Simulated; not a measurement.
# OH2, PBE: a self-consistent calculation at fixed positions

Program: an electronic-structure code (development build), plane waves with its own PAW datasets. The system is an isolated atom, molecule or cluster in a periodic box.

## Input

Lengths are in Å, energies in eV and positions fractional. Keys for the starting density, mixing and convergence are left out.

```yaml
crystal:
  lattice:
    - [9.015819, 0.0, 0.0]
    - [0.0, 8.810878, 0.0]
    - [0.0, 0.0, 9.736834]
  atoms:
    - { symbol: O, position: [0.458565157, 0.469231347, 0.488663893] }
    - { symbol: H, position: [0.541434843, 0.510344481, 0.424608285] }
    - { symbol: H, position: [0.478824901, 0.530768653, 0.575391715] }
kpoints:
  mp_grid: { grid: [1, 1, 1], shift: [0.0, 0.0, 0.0] }
magnetization:
  spin_polarized: false
scf:
  occupations: { method: fermi_dirac }
  lower_state_search: "off"
hamiltonian:
  pseudopotentials: { kind: paw }
  xc: pbe
basis:
  ecutwfc: 420
```

## Result

- Free energy: -599.0747 eV per cell, -199.6916 eV per atom (its zero depends on the PAW datasets)
- Energy extrapolated to zero smearing: -599.0747 eV per cell
- Valence electrons: 8
- k-points at the start of the run: 1
- Spin: not polarised

Electrons near each atom are the smooth valence density's integral over a sphere (radii in Å: O 0.95, H 0.66). The spheres may overlap, only waves up to 11 Å⁻¹ are summed, and the values aren't ionic charges.

| Atom | Electrons |
|---|---|
| O 1 | 5.83 |
| H 2 | 0.89 |
| H 3 | 0.93 |

Long-wave Fourier components of the smooth valence density, as its integral over the cell times exp(-iG·r), in electrons:

| h k l | d, Å | Re | Im |
|---|---|---|---|
| 0 0 1 | 9.737 | -7.56 | -0.45 |
| 1 0 0 | 9.016 | -7.40 | -1.54 |
| 0 1 0 | 8.811 | -7.49 | -1.03 |
| 1 0 1 | 6.615 | 6.97 | 1.89 |
| 1 0 -1 | 6.615 | 7.02 | 1.08 |
| 0 1 1 | 6.533 | 6.98 | 1.44 |
| 0 1 -1 | 6.533 | 7.18 | 0.58 |
| 1 1 0 | 6.301 | 6.67 | 2.40 |
| 1 -1 0 | 6.301 | 7.19 | 0.48 |
| 1 1 1 | 5.290 | -6.18 | -2.69 |
| 1 1 -1 | 5.290 | -6.42 | -1.97 |
| 1 -1 1 | 5.290 | -6.88 | -0.87 |
| 1 -1 -1 | 5.290 | -6.75 | -0.04 |
| 0 0 2 | 4.868 | 6.40 | 0.81 |

This state isn't known to be the ground state.
